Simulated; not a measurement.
# Ga8Ru4Y4, PBE: a self-consistent calculation at fixed positions

Program: an electronic-structure code (development build), plane waves with its own PAW datasets. The cell is disordered. It was generated, and needn't be a real material.

## Input

Lengths are in Å, energies in eV and positions fractional. Keys for the starting density, mixing and convergence are left out.

```yaml
crystal:
  lattice:
    - [5.867067, -0.134775, 0.536387]
    - [-0.180215, 7.748941, -0.173702]
    - [0.44895, -1.4331, 6.721322]
  atoms:
    - { symbol: Ga, position: [0.209451, 0.201764, 0.29834] }
    - { symbol: Ga, position: [0.884133, 0.572923, 0.891132] }
    - { symbol: Ga, position: [0.033398, 0.043685, 0.619008] }
    - { symbol: Ga, position: [0.507297, 0.644498, 0.055509] }
    - { symbol: Ga, position: [0.097683, 0.90614, 0.163985] }
    - { symbol: Ga, position: [0.470341, 0.425157, 0.238315] }
    - { symbol: Ga, position: [0.355991, 0.011507, 0.936434] }
    - { symbol: Ga, position: [0.924475, 0.780955, 0.428906] }
    - { symbol: Ru, position: [0.421777, 0.732603, 0.435046] }
    - { symbol: Ru, position: [0.896611, 0.4803, 0.237151] }
    - { symbol: Ru, position: [0.451697, 0.070479, 0.603213] }
    - { symbol: Ru, position: [0.276963, 0.690141, 0.801218] }
    - { symbol: "Y", position: [0.62424, 0.427226, 0.589392] }
    - { symbol: "Y", position: [0.233735, 0.349187, 0.913626] }
    - { symbol: "Y", position: [0.730814, 0.231264, 0.908504] }
    - { symbol: "Y", position: [0.646854, 0.982396, 0.201852] }
kpoints:
  mp_grid: { grid: [3, 3, 3], shift: [0.5, 0.5, 0.5] }
magnetization:
  spin_polarized: false
scf:
  occupations: { method: fermi_dirac }
  lower_state_search: "off"
hamiltonian:
  pseudopotentials: { kind: paw }
  xc: pbe
basis:
  ecutwfc: 420
```

## Result

- Free energy: -69168.8343 eV per cell, -4323.0521 eV per atom (its zero depends on the PAW datasets)
- Energy extrapolated to zero smearing: -69168.6531 eV per cell
- Valence electrons: 212
- k-points at the start of the run: 14
- Spin: not polarised

Electrons near each atom are the smooth valence density's integral over a sphere (radii in Å: Ga 1.40, Ru 1.40, Y 1.40). The spheres may overlap, only waves up to 11 Å⁻¹ are summed, and the values aren't ionic charges.

| Atom | Electrons |
|---|---|
| Ga 1 | 12.18 |
| Ga 2 | 12.34 |
| Ga 3 | 12.26 |
| Ga 4 | 12.56 |
| Ga 5 | 12.41 |
| Ga 6 | 12.67 |
| Ga 7 | 12.60 |
| Ga 8 | 12.27 |
| Ru 9 | 15.11 |
| Ru 10 | 15.19 |
| Ru 11 | 15.28 |
| Ru 12 | 15.19 |
| Y 13 | 9.06 |
| Y 14 | 9.28 |
| Y 15 | 9.32 |
| Y 16 | 9.14 |

Long-wave Fourier components of the smooth valence density, as its integral over the cell times exp(-iG·r), in electrons:

| h k l | d, Å | Re | Im |
|---|---|---|---|
| 0 1 0 | 7.542 | -1.29 | 12.1 |
| 0 0 1 | 6.623 | 7.02 | -14.2 |
| 1 0 0 | 5.818 | -15.9 | -21.0 |
| 0 1 -1 | 5.653 | -20.2 | -12.0 |
| 1 0 1 | 4.742 | 7.38 | -6.65 |
| 1 -1 0 | 4.633 | 0.30 | -24.7 |
| 1 1 0 | 4.581 | 6.06 | -20.1 |
| 0 1 1 | 4.496 | -13.3 | 5.64 |
| 1 -1 1 | 4.367 | -12.8 | -22.7 |
| 1 0 -1 | 4.075 | -7.65 | 1.16 |
| 1 1 -1 | 3.800 | -2.21 | -10.9 |
| 0 2 0 | 3.771 | 15.3 | -14.0 |
| 1 1 1 | 3.735 | -6.04 | 0.13 |
| 0 2 -1 | 3.653 | -16.2 | -0.59 |

This state isn't known to be the ground state.
